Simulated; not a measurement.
# Ca2H2Br2, BLYP: a self-consistent calculation at fixed positions

Program: an electronic-structure code (development build), plane waves with its own PAW datasets. The cell is strained, with displaced atoms. It was generated, and needn't be a real material.

## Input

Lengths are in Å, energies in eV and positions fractional. Keys for the starting density, mixing and convergence are left out.

```yaml
crystal:
  lattice:
    - [3.831891, -0.010089, -0.063578]
    - [-0.010089, 3.912664, -0.064472]
    - [-0.130369, -0.132204, 7.895329]
  atoms:
    - { symbol: Ca, position: [0.025646, 0.465194, 0.115618] }
    - { symbol: Ca, position: [0.494646, 0.99701, 0.86212] }
    - { symbol: H, position: [0.977194, 0.026791, 0.039394] }
    - { symbol: H, position: [0.46853, 0.440516, 0.020488] }
    - { symbol: Br, position: [0.985151, 0.543913, 0.675796] }
    - { symbol: Br, position: [0.561801, 0.001642, 0.385696] }
kpoints:
  mp_grid: { grid: [5, 5, 3], shift: [0.5, 0.0, 0.5] }
magnetization:
  spin_polarized: false
scf:
  occupations: { method: fermi_dirac, width: 0.1427 }
  lower_state_search: "off"
hamiltonian:
  pseudopotentials: { kind: paw }
  xc: blyp
basis:
  ecutwfc: 420
```

## Result

- Free energy: -9273.1381 eV per cell, -1545.5230 eV per atom (its zero depends on the PAW datasets)
- Energy extrapolated to zero smearing: -9273.1380 eV per cell
- Valence electrons: 36
- k-points at the start of the run: 38
- Spin: not polarised

Electrons near each atom are the smooth valence density's integral over a sphere (radii in Å: Ca 1.40, H 0.66, Br 1.40). The spheres may overlap, only waves up to 11 Å⁻¹ are summed, and the values aren't ionic charges.

| Atom | Electrons |
|---|---|
| Ca 1 | 8.60 |
| Ca 2 | 8.44 |
| H 3 | 0.75 |
| H 4 | 0.75 |
| Br 5 | 6.10 |
| Br 6 | 6.06 |

Long-wave Fourier components of the smooth valence density, as its integral over the cell times exp(-iG·r), in electrons:

| h k l | d, Å | Re | Im |
|---|---|---|---|
| 0 0 1 | 7.889 | 6.77 | 1.87 |
| 0 0 2 | 3.944 | -0.53 | 0.23 |
| 0 1 0 | 3.911 | 0.40 | -0.72 |
| 1 0 0 | 3.830 | 0.20 | 0.61 |
| 0 1 -1 | 3.551 | 0.30 | -4.90 |
| 1 0 -1 | 3.491 | 1.40 | 1.27 |
| 0 1 1 | 3.458 | -3.71 | 1.24 |
| 1 0 1 | 3.401 | 1.63 | -5.50 |
| 0 1 -2 | 2.825 | 1.14 | -15.9 |
| 1 0 -2 | 2.795 | 1.00 | 14.7 |
| 1 -1 0 | 2.745 | -12.9 | 1.94 |
| 0 1 2 | 2.732 | -0.58 | 13.1 |
| 1 1 0 | 2.728 | -13.3 | 1.20 |
| 1 0 2 | 2.703 | -1.63 | -14.4 |

This state isn't known to be the ground state.
